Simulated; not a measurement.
# INa2Fe, a composed functional: a self-consistent calculation at fixed positions

Program: an electronic-structure code (development build), plane waves with its own PAW datasets. The cell is a known structure type with other elements put in, at an estimated volume. It was generated, and needn't be a real material.

## Input

Lengths are in Å, energies in eV and positions fractional. Keys for the starting density, mixing and convergence are left out.

```yaml
crystal:
  lattice:
    - [1.890284, 3.274066, 0.0]
    - [-1.890284, 3.274066, 0.0]
    - [-1.890284, 1.091352, 7.263238]
  atoms:
    - { symbol: I, position: [0.0, 0.0, 0.0] }
    - { symbol: Na, position: [0.2764, 0.4472, 0.8292] }
    - { symbol: Na, position: [0.7236, 0.5528, 0.1708] }
    - { symbol: Fe, position: [0.5, 0.0, 0.5] }
kpoints:
  mp_grid: { grid: [6, 6, 3], shift: [0.0, 0.5, 0.5] }
magnetization:
  spin_polarized: false
scf:
  occupations: { method: fermi_dirac }
  lower_state_search: "off"
hamiltonian:
  pseudopotentials: { kind: paw }
  xc: { exchange: { slater: 0.51, rpbe: 0.49 }, correlation: lyp }
basis:
  ecutwfc: 420
```

## Result

- Free energy: -14780.3183 eV per cell, -3695.0796 eV per atom (its zero depends on the PAW datasets)
- Energy extrapolated to zero smearing: -14780.1368 eV per cell
- Valence electrons: 51
- k-points at the start of the run: 33
- Spin: not polarised

Electrons near each atom are the smooth valence density's integral over a sphere (radii in Å: I 1.40, Na 1.40, Fe 1.40). The spheres may overlap, only waves up to 11 Å⁻¹ are summed, and the values aren't ionic charges.

| Atom | Electrons |
|---|---|
| I 1 | 15.48 |
| Na 2 | 8.80 |
| Na 3 | 8.80 |
| Fe 4 | 14.95 |

Long-wave Fourier components of the smooth valence density, as its integral over the cell times exp(-iG·r), in electrons:

| h k l | d, Å | Re | Im |
|---|---|---|---|
| 0 0 1 | 7.263 | 8.22 | 0.00 |
| 0 0 2 | 3.632 | 16.6 | 0.00 |
| 1 0 0 | 3.238 | -3.30 | 0.00 |
| 0 1 1 | 3.238 | -3.30 | 0.00 |
| 1 1 0 | 3.238 | -3.30 | 0.00 |
| 1 0 -1 | 3.135 | 9.48 | 0.00 |
| 0 1 0 | 3.135 | 9.48 | 0.00 |
| 1 1 1 | 3.135 | 9.48 | 0.00 |
| 0 1 2 | 2.806 | 30.7 | 0.00 |
| 1 0 1 | 2.806 | 30.7 | 0.00 |
| 1 1 -1 | 2.806 | 30.7 | 0.00 |
| 0 1 -1 | 2.618 | -10.8 | 0.00 |
| 1 0 -2 | 2.618 | -10.8 | 0.00 |
| 1 1 2 | 2.618 | -10.8 | 0.00 |

This state isn't known to be the ground state.
